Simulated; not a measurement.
# CaMgC2O6, PBE: a self-consistent calculation at fixed positions

Program: an electronic-structure code (development build), plane waves with its own PAW datasets. The cell matches entry 9001011 of the Crystallography Open Database, at 1.013 times its volume per atom.

## Input

Lengths are in Å, energies in eV and positions fractional. Keys for the starting density, mixing and convergence are left out.

```yaml
crystal:
  lattice:
    - [2.422122, 4.195231, 0.0]
    - [-2.422122, 4.195231, 0.0]
    - [0.0, -2.79682, 5.43305]
  atoms:
    - { symbol: Ca, position: [0.0, 0.0, 0.0] }
    - { symbol: Mg, position: [0.5, 0.5, 0.5] }
    - { symbol: C, position: [0.24327, 0.24327, 0.72981] }
    - { symbol: C, position: [0.75673, 0.75673, 0.27019] }
    - { symbol: O, position: [0.4889, 0.9623, 0.7329] }
    - { symbol: O, position: [0.2817, 0.4889, 0.7329] }
    - { symbol: O, position: [0.9623, 0.2817, 0.7329] }
    - { symbol: O, position: [0.5111, 0.0377, 0.2671] }
    - { symbol: O, position: [0.7183, 0.5111, 0.2671] }
    - { symbol: O, position: [0.0377, 0.7183, 0.2671] }
kpoints:
  mp_grid: { grid: [5, 5, 4], shift: [0.0, 0.0, 0.0] }
magnetization:
  spin_polarized: false
scf:
  occupations: { method: fermi_dirac }
  lower_state_search: "off"
hamiltonian:
  pseudopotentials: { kind: paw }
  xc: pbe
basis:
  ecutwfc: 420
```

## Result

- Free energy: -7653.9132 eV per cell, -765.3913 eV per atom (its zero depends on the PAW datasets)
- Energy extrapolated to zero smearing: -7653.9132 eV per cell
- Valence electrons: 64
- k-points at the start of the run: 51
- Spin: not polarised

Electrons near each atom are the smooth valence density's integral over a sphere (radii in Å: Ca 1.40, Mg 1.40, C 1.06, O 0.95). The spheres may overlap, only waves up to 11 Å⁻¹ are summed, and the values aren't ionic charges.

| Atom | Electrons |
|---|---|
| Ca 1 | 8.45 |
| Mg 2 | 9.40 |
| C 3 | 5.98 |
| C 4 | 5.98 |
| O 5 | 5.99 |
| O 6 | 5.99 |
| O 7 | 5.99 |
| O 8 | 5.99 |
| O 9 | 5.99 |
| O 10 | 5.99 |

Long-wave Fourier components of the smooth valence density, as its integral over the cell times exp(-iG·r), in electrons:

| h k l | d, Å | Re | Im |
|---|---|---|---|
| 0 0 1 | 5.433 | -5.07 | 0.00 |
| 1 0 0 | 4.063 | -3.10 | 0.00 |
| 1 1 -1 | 4.063 | -3.10 | 0.00 |
| 0 1 0 | 4.063 | -3.10 | 0.00 |
| 1 0 -1 | 3.730 | 1.53 | 0.00 |
| 1 1 0 | 3.730 | 1.53 | 0.00 |
| 0 1 -1 | 3.730 | 1.53 | 0.00 |
| 1 0 1 | 2.923 | 23.6 | 0.00 |
| 1 1 -2 | 2.923 | 23.6 | 0.00 |
| 0 1 1 | 2.923 | 23.6 | 0.00 |
| 0 0 2 | 2.716 | -16.3 | 0.00 |
| 1 0 -2 | 2.574 | 2.12 | 0.00 |
| 0 1 -2 | 2.574 | 2.12 | 0.00 |
| 1 1 1 | 2.574 | 2.12 | 0.00 |

This state isn't known to be the ground state.
